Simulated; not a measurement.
# VIr3, a composed functional: a self-consistent calculation at fixed positions

Program: an electronic-structure code (development build), plane waves with its own PAW datasets. The cell matches entry 1538096 of the Crystallography Open Database, at 1.009 times its volume per atom.

## Input

Lengths are in Å, energies in eV and positions fractional. Keys for the starting density, mixing and convergence are left out.

```yaml
crystal:
  lattice:
    - [3.82117265, 0.0, 0.0]
    - [0.0, 3.82117265, 0.0]
    - [0.0, 0.0, 3.82117265]
  atoms:
    - { symbol: V, position: [0.0, 0.0, 0.0] }
    - { symbol: Ir, position: [0.0, 0.5, 0.5] }
    - { symbol: Ir, position: [0.5, 0.0, 0.5] }
    - { symbol: Ir, position: [0.5, 0.5, 0.0] }
kpoints:
  mp_grid: { grid: [5, 5, 5], shift: [0.0, 0.0, 0.0] }
magnetization:
  spin_polarized: false
scf:
  occupations: { method: fermi_dirac }
  lower_state_search: "off"
hamiltonian:
  pseudopotentials: { kind: paw }
  xc: { exchange: b88, correlation: lda }
basis:
  ecutwfc: 420
```

## Result

- Free energy: -39137.4925 eV per cell, -9784.3731 eV per atom (its zero depends on the PAW datasets)
- Energy extrapolated to zero smearing: -39137.4413 eV per cell
- Valence electrons: 64
- k-points at the start of the run: 10
- Spin: not polarised

Electrons near each atom are the smooth valence density's integral over a sphere (radii in Å: V 1.40, Ir 1.40). The spheres may overlap, only waves up to 11 Å⁻¹ are summed, and the values aren't ionic charges.

| Atom | Electrons |
|---|---|
| V 1 | 12.49 |
| Ir 2 | 16.27 |
| Ir 3 | 16.27 |
| Ir 4 | 16.27 |

Long-wave Fourier components of the smooth valence density, as its integral over the cell times exp(-iG·r), in electrons:

| h k l | d, Å | Re | Im |
|---|---|---|---|
| 0 0 1 | 3.821 | -2.39 | 0.00 |
| 0 1 0 | 3.821 | -2.39 | 0.00 |
| 1 0 0 | 3.821 | -2.39 | 0.00 |
| 0 1 1 | 2.702 | -1.23 | 0.00 |
| 0 1 -1 | 2.702 | -1.23 | 0.00 |
| 1 0 1 | 2.702 | -1.23 | 0.00 |
| 1 0 -1 | 2.702 | -1.23 | 0.00 |
| 1 1 0 | 2.702 | -1.23 | 0.00 |
| 1 -1 0 | 2.702 | -1.23 | 0.00 |
| 1 1 1 | 2.206 | 26.5 | 0.00 |
| 1 1 -1 | 2.206 | 26.5 | 0.00 |
| 1 -1 1 | 2.206 | 26.5 | 0.00 |
| 1 -1 -1 | 2.206 | 26.5 | 0.00 |
| 0 0 2 | 1.911 | 21.0 | 0.00 |

This state isn't known to be the ground state.
